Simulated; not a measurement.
# K2SeBr6Cl, a composed functional: a self-consistent calculation at fixed positions

Program: an electronic-structure code (development build), plane waves with its own PAW datasets. The cell is a crystal's, with a point defect. It was generated, and needn't be a real material.

## Input

Lengths are in Å, energies in eV and positions fractional. Keys for the starting density, mixing and convergence are left out.

```yaml
crystal:
  lattice:
    - [-0.030802, 5.304951, 5.277629]
    - [5.267251, 0.071402, 5.175425]
    - [5.22567, 5.161167, 0.112982]
  atoms:
    - { symbol: K, position: [0.244769, 0.248825, 0.257261] }
    - { symbol: K, position: [0.741776, 0.741142, 0.772341] }
    - { symbol: Se, position: [0.000616, 0.021661, 0.993422] }
    - { symbol: Br, position: [0.767125, 0.240755, 0.21955] }
    - { symbol: Br, position: [0.244266, 0.747499, 0.248372] }
    - { symbol: Br, position: [0.242036, 0.76288, 0.739808] }
    - { symbol: Br, position: [0.763392, 0.257442, 0.735064] }
    - { symbol: Br, position: [0.24398, 0.230522, 0.772978] }
    - { symbol: Br, position: [0.757496, 0.752913, 0.254347] }
    - { symbol: Cl, position: [0.505036, 0.445198, 0.594304] }
kpoints:
  mp_grid: { grid: [2, 2, 2], shift: [0, 0, 0] }
magnetization:
  spin_polarized: false
scf:
  occupations: { method: fermi_dirac }
hamiltonian:
  pseudopotentials: { kind: paw }
  xc:
    exchange: pbe
    correlation: pbe
    exx: { coeff: 0.447, omega: 0.216 }
total_charge: -2
basis:
  ecutwfc: 420
```

## Result

The hybrid ran on the mesh above. Its free energy and density were then corrected to a 3×3×3 mesh, by adding the change that a PBE run showed between the two meshes.

- Free energy: -26342.1279 eV per cell, -2634.2128 eV per atom (its zero depends on the PAW datasets)
- Valence electrons: 85
- k-points at the start of the run: 8
- Spin: not polarised

Electrons near each atom are the smooth valence density's integral over a sphere (radii in Å: K 1.40, Se 1.40, Br 1.40, Cl 1.28). The spheres may overlap, only waves up to 11 Å⁻¹ are summed, and the values aren't ionic charges.

| Atom | Electrons |
|---|---|
| K 1 | 7.80 |
| K 2 | 7.80 |
| Se 3 | 15.32 |
| Br 4 | 6.30 |
| Br 5 | 6.25 |
| Br 6 | 6.25 |
| Br 7 | 6.42 |
| Br 8 | 6.29 |
| Br 9 | 6.22 |
| Cl 10 | 6.56 |

Long-wave Fourier components of the smooth valence density, as its integral over the cell times exp(-iG·r), in electrons:

| h k l | d, Å | Re | Im |
|---|---|---|---|
| 1 0 0 | 6.122 | 10.3 | -0.01 |
| 1 1 1 | 6.075 | 10.1 | 0.30 |
| 0 1 0 | 5.962 | 9.38 | -3.57 |
| 0 0 1 | 5.899 | 10.9 | 3.59 |
| 0 1 1 | 5.261 | 16.1 | -2.93 |
| 1 0 1 | 5.194 | 15.0 | -2.13 |
| 1 1 0 | 5.167 | 15.8 | -2.58 |
| 2 1 1 | 3.741 | 20.3 | -1.36 |
| 1 -1 0 | 3.722 | 20.0 | -0.19 |
| 1 2 1 | 3.691 | 20.1 | -3.00 |
| 1 0 -1 | 3.682 | 19.6 | 3.33 |
| 1 1 2 | 3.671 | 18.7 | -8.42 |
| 0 1 -1 | 3.589 | 18.1 | 1.15 |
| 1 -1 -1 | 3.186 | 7.08 | 0.40 |

This state isn't known to be the ground state.
